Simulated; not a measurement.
# Y3Sn3Mg3, r2SCAN: a self-consistent calculation at fixed positions

Program: an electronic-structure code (development build), plane waves with its own PAW datasets. The cell is a known structure type with other elements put in, at an estimated volume. It was generated, and needn't be a real material.

## Input

Lengths are in Å, energies in eV and positions fractional. Keys for the starting density, mixing and convergence are left out.

```yaml
crystal:
  lattice:
    - [3.803118, 6.587192, 0.0]
    - [-3.803118, 6.587192, 0.0]
    - [0.0, 0.0, 4.625648]
  atoms:
    - { symbol: "Y", position: [0.57308, 0.42692, 0.5] }
    - { symbol: "Y", position: [0.42692, 0.0, 0.5] }
    - { symbol: "Y", position: [0.0, 0.57308, 0.5] }
    - { symbol: Sn, position: [0.3333, 0.3334, 0.0] }
    - { symbol: Sn, position: [0.6667, 0.6666, 0.0] }
    - { symbol: Sn, position: [0.0, 0.0, 0.5] }
    - { symbol: Mg, position: [0.2443, 0.7557, 0.0] }
    - { symbol: Mg, position: [0.7557, 0.0, 0.0] }
    - { symbol: Mg, position: [0.0, 0.2443, 0.0] }
kpoints:
  mp_grid: { grid: [3, 3, 4], shift: [0.0, 0.0, 0.5] }
magnetization:
  spin_polarized: false
scf:
  occupations: { method: fermi_dirac, width: 0.0502 }
  lower_state_search: "off"
hamiltonian:
  pseudopotentials: { kind: paw }
  xc: r2scan
basis:
  ecutwfc: 500
```

## Result

- Free energy: -35479.5703 eV per cell, -3942.1745 eV per atom (its zero depends on the PAW datasets)
- Energy extrapolated to zero smearing: -35479.5298 eV per cell
- Valence electrons: 105
- k-points at the start of the run: 8
- Spin: not polarised

Electrons near each atom are the smooth valence density's integral over a sphere (radii in Å: Y 1.40, Sn 1.40, Mg 1.40). The spheres may overlap, only waves up to 11 Å⁻¹ are summed, and the values aren't ionic charges.

| Atom | Electrons |
|---|---|
| Y 1 | 8.78 |
| Y 2 | 8.78 |
| Y 3 | 8.78 |
| Sn 4 | 12.43 |
| Sn 5 | 12.43 |
| Sn 6 | 12.38 |
| Mg 7 | 8.93 |
| Mg 8 | 8.93 |
| Mg 9 | 8.93 |

Long-wave Fourier components of the smooth valence density, as the integral over the cell of the density times exp(-iG·r), in electrons:

| h k l | d, Å | Re | Im |
|---|---|---|---|
| 0 1 0 | 6.587 | 2.45 | 0.00 |
| 1 0 0 | 6.587 | 2.46 | 0.00 |
| 1 1 0 | 6.587 | 2.46 | 0.00 |
| 0 0 1 | 4.626 | 13.2 | 0.00 |
| 1 -1 0 | 3.803 | 14.5 | 3.90 |
| 1 2 0 | 3.803 | 14.5 | 3.90 |
| 2 1 0 | 3.803 | 14.5 | -3.90 |
| 0 1 1 | 3.785 | -6.02 | 0.00 |
| 0 1 -1 | 3.785 | -6.02 | 0.00 |
| 1 0 1 | 3.785 | -6.01 | 0.00 |
| 1 0 -1 | 3.785 | -6.01 | 0.00 |
| 1 1 1 | 3.785 | -6.01 | 0.00 |
| 1 1 -1 | 3.785 | -6.01 | 0.00 |
| 0 2 0 | 3.294 | 5.31 | 0.00 |

This state isn't known to be the ground state.
